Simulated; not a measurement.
# YbNiIn4, PBE: a self-consistent calculation at fixed positions

Program: an electronic-structure code (development build), plane waves with its own PAW datasets. The cell is a crystal's, with a point defect. It was generated, and needn't be a real material.

## Input

Lengths are in Å, energies in eV and positions fractional. Keys for the starting density, mixing and convergence are left out.

```yaml
crystal:
  lattice:
    - [4.677475, 0.011703, 0.005481]
    - [0.011703, 4.663443, 0.005379]
    - [0.008877, 0.008711, 7.35795]
  atoms:
    - { symbol: Yb, position: [0.018364, 0.003267, 0.978634] }
    - { symbol: Ni, position: [0.027877, 0.965829, 0.495339] }
    - { symbol: In, position: [0.495357, 0.997673, 0.304606] }
    - { symbol: In, position: [0.010227, 0.51479, 0.305272] }
    - { symbol: In, position: [0.508723, 0.970295, 0.715893] }
    - { symbol: In, position: [0.966085, 0.500972, 0.7091] }
kpoints:
  mp_grid: { grid: [4, 4, 3], shift: [0.0, 0.5, 0.0] }
magnetization:
  spin_polarized: false
scf:
  occupations: { method: fermi_dirac }
  lower_state_search: "off"
hamiltonian:
  pseudopotentials: { kind: paw }
  xc: pbe
basis:
  ecutwfc: 420
```

## Result

- Free energy: -42026.6588 eV per cell, -7004.4431 eV per atom (its zero depends on the PAW datasets)
- Energy extrapolated to zero smearing: -42026.5522 eV per cell
- Valence electrons: 94
- k-points at the start of the run: 24
- Spin: not polarised

Electrons near each atom are the smooth valence density's integral over a sphere (radii in Å: Yb 1.40, Ni 1.38, In 1.40). The spheres may overlap, only waves up to 11 Å⁻¹ are summed, and the values aren't ionic charges.

| Atom | Electrons |
|---|---|
| Yb 1 | 22.03 |
| Ni 2 | 17.56 |
| In 3 | 11.44 |
| In 4 | 11.46 |
| In 5 | 11.48 |
| In 6 | 11.49 |

Long-wave Fourier components of the smooth valence density, as its integral over the cell times exp(-iG·r), in electrons:

| h k l | d, Å | Re | Im |
|---|---|---|---|
| 0 0 1 | 7.358 | -8.46 | 3.21 |
| 1 0 0 | 4.677 | 35.3 | -3.34 |
| 0 1 0 | 4.663 | 35.4 | 6.01 |
| 1 0 1 | 3.952 | 0.10 | 2.05 |
| 1 0 -1 | 3.943 | 6.04 | -1.59 |
| 0 1 1 | 3.943 | 3.48 | -2.37 |
| 0 1 -1 | 3.935 | 4.77 | -6.32 |
| 0 0 2 | 3.679 | 3.08 | 8.99 |
| 1 1 0 | 3.311 | -0.98 | -3.62 |
| 1 -1 0 | 3.294 | -1.82 | -7.25 |
| 1 1 1 | 3.023 | 14.7 | -1.02 |
| 1 1 -1 | 3.015 | 7.47 | -3.89 |
| 1 -1 1 | 3.007 | 11.7 | 5.55 |
| 1 -1 -1 | 3.007 | 12.6 | 2.07 |

This state isn't known to be the ground state.
